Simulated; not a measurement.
# NiBi4, PBEsol: a self-consistent calculation at fixed positions

Program: an electronic-structure code (development build), plane waves with its own PAW datasets. The cell is a crystal's, with a point defect. It was generated, and needn't be a real material.

## Input

Lengths are in Å, energies in eV and positions fractional. Keys for the starting density, mixing and convergence are left out.

```yaml
crystal:
  lattice:
    - [-0.035831, 4.033822, -0.024347]
    - [6.503306, -2.073686, 0.015157]
    - [1.061673, 0.023286, -5.668933]
  atoms:
    - { symbol: Ni, position: [0.72372, 0.495322, 0.321137] }
    - { symbol: Bi, position: [0.429762, 0.847533, 0.292803] }
    - { symbol: Bi, position: [0.550489, 0.161535, 0.678875] }
    - { symbol: Bi, position: [0.199807, 0.285048, 0.155578] }
    - { symbol: Bi, position: [0.932372, 0.691459, 0.822614] }
kpoints:
  mp_grid: { grid: [5, 3, 3], shift: [0.0, 0.0, 0.0] }
magnetization:
  spin_polarized: false
scf:
  occupations: { method: fermi_dirac }
  lower_state_search: "off"
hamiltonian:
  pseudopotentials: { kind: paw }
  xc: pbesol
basis:
  ecutwfc: 420
```

## Result

- Free energy: -54771.8989 eV per cell, -10954.3798 eV per atom (its zero depends on the PAW datasets)
- Energy extrapolated to zero smearing: -54771.8429 eV per cell
- Valence electrons: 78
- k-points at the start of the run: 23
- Spin: not polarised

Electrons near each atom are the smooth valence density's integral over a sphere (radii in Å: Ni 1.38, Bi 1.40). The spheres may overlap, only waves up to 11 Å⁻¹ are summed, and the values aren't ionic charges.

| Atom | Electrons |
|---|---|
| Ni 1 | 17.47 |
| Bi 2 | 12.72 |
| Bi 3 | 12.74 |
| Bi 4 | 12.81 |
| Bi 5 | 12.68 |

Long-wave Fourier components of the smooth valence density, as its integral over the cell times exp(-iG·r), in electrons:

| h k l | d, Å | Re | Im |
|---|---|---|---|
| 0 1 0 | 6.374 | -10.1 | -1.45 |
| 0 0 1 | 5.669 | -3.47 | -14.8 |
| 0 1 1 | 4.685 | -1.96 | 12.3 |
| 0 1 -1 | 3.896 | 1.32 | -11.1 |
| 1 -1 0 | 3.867 | -5.04 | -21.2 |
| 1 0 0 | 3.824 | -8.70 | 8.39 |
| 1 0 1 | 3.272 | 8.29 | -2.12 |
| 1 -1 -1 | 3.263 | 0.66 | 12.1 |
| 0 2 0 | 3.187 | -6.24 | -0.78 |
| 1 -1 1 | 3.131 | 15.0 | -0.07 |
| 1 0 -1 | 3.077 | 13.5 | -15.5 |
| 0 2 1 | 3.026 | 11.6 | -11.9 |
| 1 -2 0 | 2.954 | -13.7 | 21.4 |
| 1 1 0 | 2.897 | -13.3 | -8.63 |

This state isn't known to be the ground state.
